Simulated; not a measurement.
# Ge4Mg2Nd4, r2SCAN: a self-consistent calculation at fixed positions

Program: an electronic-structure code (development build), plane waves with its own PAW datasets. The cell is a known structure type with other elements put in, at an estimated volume. It was generated, and needn't be a real material.

## Input

Lengths are in Å, energies in eV and positions fractional. Keys for the starting density, mixing and convergence are left out.

```yaml
crystal:
  lattice:
    - [7.228797, 0.0, 0.0]
    - [0.0, 7.228797, 0.0]
    - [0.0, 0.0, 4.246063]
  atoms:
    - { symbol: Ge, position: [0.12245, 0.62245, 0.5] }
    - { symbol: Ge, position: [0.37755, 0.12245, 0.5] }
    - { symbol: Ge, position: [0.87755, 0.37755, 0.5] }
    - { symbol: Ge, position: [0.62245, 0.87755, 0.5] }
    - { symbol: Mg, position: [0.0, 0.0, 0.5] }
    - { symbol: Mg, position: [0.5, 0.5, 0.5] }
    - { symbol: Nd, position: [0.17746, 0.32254, 0.0] }
    - { symbol: Nd, position: [0.67746, 0.17746, 0.0] }
    - { symbol: Nd, position: [0.82254, 0.67746, 0.0] }
    - { symbol: Nd, position: [0.32254, 0.82254, 0.0] }
kpoints:
  mp_grid: { grid: [3, 3, 4], shift: [0.0, 0.0, 0.5] }
magnetization:
  spin_polarized: false
scf:
  occupations: { method: gaussian, width: 0.0124 }
  lower_state_search: standard
hamiltonian:
  pseudopotentials: { kind: paw }
  xc: r2scan
basis:
  ecutwfc: 500
```

## Result

- Free energy: -50440.8303 eV per cell, -5044.0830 eV per atom (its zero depends on the PAW datasets)
- Energy extrapolated to zero smearing: -50440.8260 eV per cell
- Valence electrons: 132
- k-points at the start of the run: 18 (the crystal's symmetry wasn't imposed)
- Spin: not polarised

Electrons near each atom are the smooth valence density's integral over a sphere (radii in Å: Ge 1.40, Mg 1.40, Nd 1.40). The spheres may overlap, only waves up to 11 Å⁻¹ are summed, and the values aren't ionic charges.

| Atom | Electrons |
|---|---|
| Ge 1 | 13.23 |
| Ge 2 | 13.23 |
| Ge 3 | 13.23 |
| Ge 4 | 13.23 |
| Mg 5 | 8.90 |
| Mg 6 | 8.90 |
| Nd 7 | 11.58 |
| Nd 8 | 11.58 |
| Nd 9 | 11.58 |
| Nd 10 | 11.58 |

Long-wave Fourier components of the smooth valence density, as its integral over the cell times exp(-iG·r), in electrons:

| h k l | d, Å | Re | Im |
|---|---|---|---|
| 1 1 0 | 5.112 | -15.9 | 0.00 |
| 1 -1 0 | 5.112 | -15.9 | 0.00 |
| 0 0 1 | 4.246 | -25.1 | 0.00 |
| 0 1 1 | 3.661 | 0.03 | 0.00 |
| 0 1 -1 | 3.661 | -0.03 | 0.00 |
| 0 2 0 | 3.614 | -2.93 | 0.00 |
| 2 0 0 | 3.614 | -2.93 | 0.00 |
| 1 1 1 | 3.266 | 0.75 | 0.00 |
| 1 1 -1 | 3.266 | 0.77 | 0.00 |
| 1 -1 1 | 3.266 | 0.75 | 0.00 |
| 1 -1 -1 | 3.266 | 0.76 | 0.00 |
| 1 2 0 | 3.233 | -8.16 | 0.00 |
| 1 -2 0 | 3.233 | 8.16 | 0.00 |
| 2 1 0 | 3.233 | 8.17 | 0.00 |

This state isn't known to be the ground state.
